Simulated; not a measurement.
# Hg2As4O12, r2SCAN: a self-consistent calculation at fixed positions

Program: an electronic-structure code (development build), plane waves with its own PAW datasets. The cell is disordered. It was generated, and needn't be a real material.

## Input

Lengths are in Å, energies in eV and positions fractional. Keys for the starting density, mixing and convergence are left out.

```yaml
crystal:
  lattice:
    - [5.371195, -0.578034, 0.305882]
    - [-0.050023, 6.031975, -0.572345]
    - [-0.681374, -0.92656, 6.729238]
  atoms:
    - { symbol: Hg, position: [0.405412, 0.825111, 0.227723] }
    - { symbol: Hg, position: [0.722445, 0.236775, 0.442059] }
    - { symbol: As, position: [0.580189, 0.382184, 0.839643] }
    - { symbol: As, position: [0.749412, 0.833178, 0.868681] }
    - { symbol: As, position: [0.815435, 0.570893, 0.211197] }
    - { symbol: As, position: [0.074698, 0.275554, 0.854654] }
    - { symbol: O, position: [0.316639, 0.125767, 0.585085] }
    - { symbol: O, position: [0.174773, 0.103256, 0.118704] }
    - { symbol: O, position: [0.175459, 0.334259, 0.445056] }
    - { symbol: O, position: [0.205511, 0.436387, 0.193921] }
    - { symbol: O, position: [0.895189, 0.635996, 0.563605] }
    - { symbol: O, position: [0.916301, 0.96473, 0.591084] }
    - { symbol: O, position: [0.999791, 0.953442, 0.310961] }
    - { symbol: O, position: [0.497617, 0.564386, 0.439143] }
    - { symbol: O, position: [0.676395, 0.179333, 0.078131] }
    - { symbol: O, position: [0.549913, 0.90154, 0.582772] }
    - { symbol: O, position: [0.312263, 0.576219, 0.682205] }
    - { symbol: O, position: [0.156002, 0.749693, 0.911439] }
kpoints:
  mp_grid: { grid: [4, 3, 3], shift: [0.0, 0.5, 0.5] }
magnetization:
  spin_polarized: false
scf:
  occupations: { method: fermi_dirac, width: 0.0107 }
  lower_state_search: "off"
hamiltonian:
  pseudopotentials: { kind: paw }
  xc: r2scan
basis:
  ecutwfc: 500
```

## Result

- Free energy: -53887.3384 eV per cell, -2993.7410 eV per atom (its zero depends on the PAW datasets)
- Energy extrapolated to zero smearing: -53887.3370 eV per cell
- Valence electrons: 172
- k-points at the start of the run: 19
- Spin: not polarised

Electrons near each atom are the smooth valence density's integral over a sphere (radii in Å: Hg 1.40, As 1.40, O 0.95). The spheres may overlap, only waves up to 11 Å⁻¹ are summed, and the values aren't ionic charges.

| Atom | Electrons |
|---|---|
| Hg 1 | 18.43 |
| Hg 2 | 18.48 |
| As 3 | 13.78 |
| As 4 | 13.51 |
| As 5 | 13.64 |
| As 6 | 13.54 |
| O 7 | 5.36 |
| O 8 | 5.30 |
| O 9 | 5.26 |
| O 10 | 5.37 |
| O 11 | 5.36 |
| O 12 | 5.34 |
| O 13 | 5.37 |
| O 14 | 5.34 |
| O 15 | 5.47 |
| O 16 | 5.34 |
| O 17 | 5.28 |
| O 18 | 5.35 |

Long-wave Fourier components of the smooth valence density, as the integral over the cell of the density times exp(-iG·r), in electrons:

| h k l | d, Å | Re | Im |
|---|---|---|---|
| 0 0 1 | 6.637 | -5.08 | -7.19 |
| 0 1 0 | 5.851 | -3.40 | -5.37 |
| 1 0 0 | 5.363 | -5.14 | 15.2 |
| 0 1 -1 | 5.004 | -12.6 | 9.80 |
| 1 0 -1 | 4.295 | 8.68 | -9.21 |
| 1 -1 0 | 4.237 | -0.05 | 5.65 |
| 1 0 1 | 4.058 | 1.83 | -2.26 |
| 0 1 1 | 3.956 | 6.81 | 5.03 |
| 1 -1 1 | 3.788 | 1.89 | 19.9 |
| 1 1 0 | 3.720 | 2.88 | -9.21 |
| 1 1 -1 | 3.542 | 12.0 | -2.19 |
| 1 -1 -1 | 3.388 | 11.8 | -21.4 |
| 0 0 2 | 3.318 | -8.41 | 13.4 |
| 0 1 -2 | 3.226 | -5.67 | -12.1 |

This state isn't known to be the ground state.
